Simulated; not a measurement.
# Ag2Se2K2, PBE: a self-consistent calculation at fixed positions

Program: an electronic-structure code (development build), plane waves with its own PAW datasets. The cell matches entry 1509424 of the Crystallography Open Database, at 0.996 times its volume per atom.

## Input

Lengths are in Å, energies in eV and positions fractional. Keys for the starting density, mixing and convergence are left out.

```yaml
crystal:
  lattice:
    - [4.514332, 0.0, 0.0]
    - [0.0, 4.514332, 0.0]
    - [0.0, 0.0, 7.580482]
  atoms:
    - { symbol: Ag, position: [0.0, 0.0, 0.0] }
    - { symbol: Ag, position: [0.5, 0.5, 0.0] }
    - { symbol: Se, position: [0.0, 0.5, 0.2158] }
    - { symbol: Se, position: [0.5, 0.0, 0.7842] }
    - { symbol: K, position: [0.0, 0.5, 0.6579] }
    - { symbol: K, position: [0.5, 0.0, 0.3421] }
kpoints:
  mp_grid: { grid: [4, 4, 3], shift: [0.5, 0.5, 0.0] }
magnetization:
  spin_polarized: false
scf:
  occupations: { method: fermi_dirac }
  lower_state_search: "off"
hamiltonian:
  pseudopotentials: { kind: paw }
  xc: pbe
basis:
  ecutwfc: 420
```

## Result

- Free energy: -29198.8290 eV per cell, -4866.4715 eV per atom (its zero depends on the PAW datasets)
- Energy extrapolated to zero smearing: -29198.8289 eV per cell
- Valence electrons: 88
- k-points at the start of the run: 6
- Spin: not polarised

Electrons near each atom are the smooth valence density's integral over a sphere (radii in Å: Ag 1.40, Se 1.40, K 1.40). The spheres may overlap, only waves up to 11 Å⁻¹ are summed, and the values aren't ionic charges.

| Atom | Electrons |
|---|---|
| Ag 1 | 18.00 |
| Ag 2 | 18.00 |
| Se 3 | 15.01 |
| Se 4 | 15.01 |
| K 5 | 7.85 |
| K 6 | 7.85 |

Long-wave Fourier components of the smooth valence density, as the integral over the cell of the density times exp(-iG·r), in electrons:

| h k l | d, Å | Re | Im |
|---|---|---|---|
| 0 0 1 | 7.580 | 33.1 | 0.00 |
| 0 1 1 | 3.879 | 0.00 | 14.4 |
| 0 1 -1 | 3.879 | 0.00 | -14.4 |
| 1 0 1 | 3.879 | 0.00 | -14.4 |
| 1 0 -1 | 3.879 | 0.00 | 14.4 |
| 0 0 2 | 3.790 | 1.40 | 0.00 |
| 1 1 0 | 3.192 | -6.96 | 0.00 |
| 1 -1 0 | 3.192 | -6.96 | 0.00 |
| 1 1 1 | 2.942 | 25.9 | 0.00 |
| 1 1 -1 | 2.942 | 25.9 | 0.00 |
| 1 -1 1 | 2.942 | 25.9 | 0.00 |
| 1 -1 -1 | 2.942 | 25.9 | 0.00 |
| 0 1 2 | 2.903 | 0.00 | 17.7 |
| 0 1 -2 | 2.903 | 0.00 | -17.7 |

This state isn't known to be the ground state.
